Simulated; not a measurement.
# BiTiF6, r2SCAN: a self-consistent calculation at fixed positions

Program: an electronic-structure code (development build), plane waves with its own PAW datasets. The cell is a known structure type with other elements put in, at an estimated volume. It was generated, and needn't be a real material.

## Input

Lengths are in Å, energies in eV and positions fractional. Keys for the starting density, mixing and convergence are left out.

```yaml
crystal:
  lattice:
    - [2.64322746, 4.57820097, 0.0]
    - [-2.64322746, 4.57820097, 0.0]
    - [0.0, -3.05213131, 4.73515124]
  atoms:
    - { symbol: Bi, position: [0.5, 0.5, 0.5] }
    - { symbol: Ti, position: [0.0, 0.0, 0.0], spin: 1.0 }
    - { symbol: F, position: [0.239, 0.619, 0.76] }
    - { symbol: F, position: [0.902, 0.239, 0.76] }
    - { symbol: F, position: [0.619, 0.902, 0.76] }
    - { symbol: F, position: [0.761, 0.381, 0.24] }
    - { symbol: F, position: [0.098, 0.761, 0.24] }
    - { symbol: F, position: [0.381, 0.098, 0.24] }
kpoints:
  mp_grid: { grid: [4, 4, 4], shift: [0.0, 0.0, 0.5] }
magnetization:
  spin_polarized: true
scf:
  occupations: { method: fermi_dirac }
hamiltonian:
  pseudopotentials: { kind: paw }
  xc: r2scan
basis:
  ecutwfc: 500
```

## Result

- Free energy: -19780.4114 eV per cell, -2472.5514 eV per atom (its zero depends on the PAW datasets)
- Energy extrapolated to zero smearing: -19780.4041 eV per cell
- Valence electrons: 69
- k-points at the start of the run: 32 (the crystal's symmetry wasn't imposed)
- Spin: collinear
- Total spin moment of the cell: about 1.0 μB

Electrons near each atom are the smooth valence density's integral over a sphere (radii in Å: Bi 1.40, Ti 1.40, F 0.96). The spheres may overlap, only waves up to 11 Å⁻¹ are summed, and the values aren't ionic charges. The spin moments are the program's own, from other spheres that don't overlap.

| Atom | Electrons | Spin moment, μB |
|---|---|---|
| Bi 1 | 12.83 | 0.00 |
| Ti 2 | 11.34 | 0.74 |
| F 3 | 6.78 | 0.00 |
| F 4 | 6.78 | 0.00 |
| F 5 | 6.78 | 0.01 |
| F 6 | 6.78 | 0.00 |
| F 7 | 6.78 | 0.00 |
| F 8 | 6.78 | 0.01 |

Long-wave Fourier components of the smooth valence density, as its integral over the cell times exp(-iG·r), in electrons:

| h k l | d, Å | Re | Im |
|---|---|---|---|
| 0 0 1 | 4.735 | 0.73 | 0.00 |
| 0 1 0 | 4.357 | 0.45 | 0.00 |
| 1 0 0 | 4.357 | 0.38 | 0.00 |
| 1 1 -1 | 4.357 | 0.39 | 0.00 |
| 1 1 0 | 3.848 | 21.2 | 0.00 |
| 0 1 -1 | 3.848 | 21.3 | 0.00 |
| 1 0 -1 | 3.848 | 21.2 | 0.00 |
| 0 1 1 | 2.806 | 11.5 | 0.00 |
| 1 0 1 | 2.806 | 11.4 | 0.00 |
| 1 1 -2 | 2.806 | 11.4 | 0.00 |
| 1 -1 0 | 2.643 | -1.38 | 0.00 |
| 1 2 -1 | 2.643 | -1.41 | 0.00 |
| 2 1 -1 | 2.643 | -1.51 | 0.00 |
| 1 1 1 | 2.414 | -1.33 | 0.00 |

This state isn't known to be the ground state.
